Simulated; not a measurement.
# VO2La, r2SCAN: a self-consistent calculation at fixed positions

Program: an electronic-structure code (development build), plane waves with its own PAW datasets. The cell is a known structure type with other elements put in, at an estimated volume. It was generated, and needn't be a real material.

## Input

Lengths are in Å, energies in eV and positions fractional. Keys for the starting density, mixing and convergence are left out.

```yaml
crystal:
  lattice:
    - [3.318302, 0.0, 0.0]
    - [-1.659151, 2.873741, 0.0]
    - [-1.659151, 0.957914, 5.759306]
  atoms:
    - { symbol: V, position: [0.5, 0.5, 0.5] }
    - { symbol: O, position: [0.2418, 0.7582, 0.7254] }
    - { symbol: O, position: [0.7582, 0.2418, 0.2746] }
    - { symbol: La, position: [0.0, 0.0, 0.0] }
kpoints:
  mp_grid: { grid: [6, 6, 3], shift: [0.0, 0.0, 0.5] }
magnetization:
  spin_polarized: false
scf:
  occupations: { method: fermi_dirac }
  lower_state_search: "off"
hamiltonian:
  pseudopotentials: { kind: paw }
  xc: r2scan
basis:
  ecutwfc: 500
```

## Result

- Free energy: -10321.9539 eV per cell, -2580.4885 eV per atom (its zero depends on the PAW datasets)
- Energy extrapolated to zero smearing: -10321.8831 eV per cell
- Valence electrons: 36
- k-points at the start of the run: 34
- Spin: not polarised

Electrons near each atom are the smooth valence density's integral over a sphere (radii in Å: V 1.40, O 0.95, La 1.40). The spheres may overlap, only waves up to 11 Å⁻¹ are summed, and the values aren't ionic charges.

| Atom | Electrons |
|---|---|
| V 1 | 11.85 |
| O 2 | 5.69 |
| O 3 | 5.69 |
| La 4 | 8.47 |

Long-wave Fourier components of the smooth valence density, as its integral over the cell times exp(-iG·r), in electrons:

| h k l | d, Å | Re | Im |
|---|---|---|---|
| 0 0 1 | 5.759 | -4.87 | 0.00 |
| 0 0 2 | 2.880 | 3.46 | 0.00 |
| 0 1 0 | 2.835 | -3.92 | 0.00 |
| 1 0 0 | 2.835 | -3.92 | 0.00 |
| 1 -1 -1 | 2.835 | -3.92 | 0.00 |
| 0 1 1 | 2.727 | 2.77 | 0.00 |
| 1 0 -1 | 2.727 | 2.77 | 0.00 |
| 1 -1 0 | 2.727 | 2.77 | 0.00 |
| 0 1 -1 | 2.393 | 16.8 | 0.00 |
| 1 0 1 | 2.393 | 16.8 | 0.00 |
| 1 -1 -2 | 2.393 | 16.8 | 0.00 |
| 0 1 2 | 2.209 | -2.71 | 0.00 |
| 1 0 -2 | 2.209 | -2.71 | 0.00 |
| 1 -1 1 | 2.209 | -2.71 | 0.00 |

This state isn't known to be the ground state.
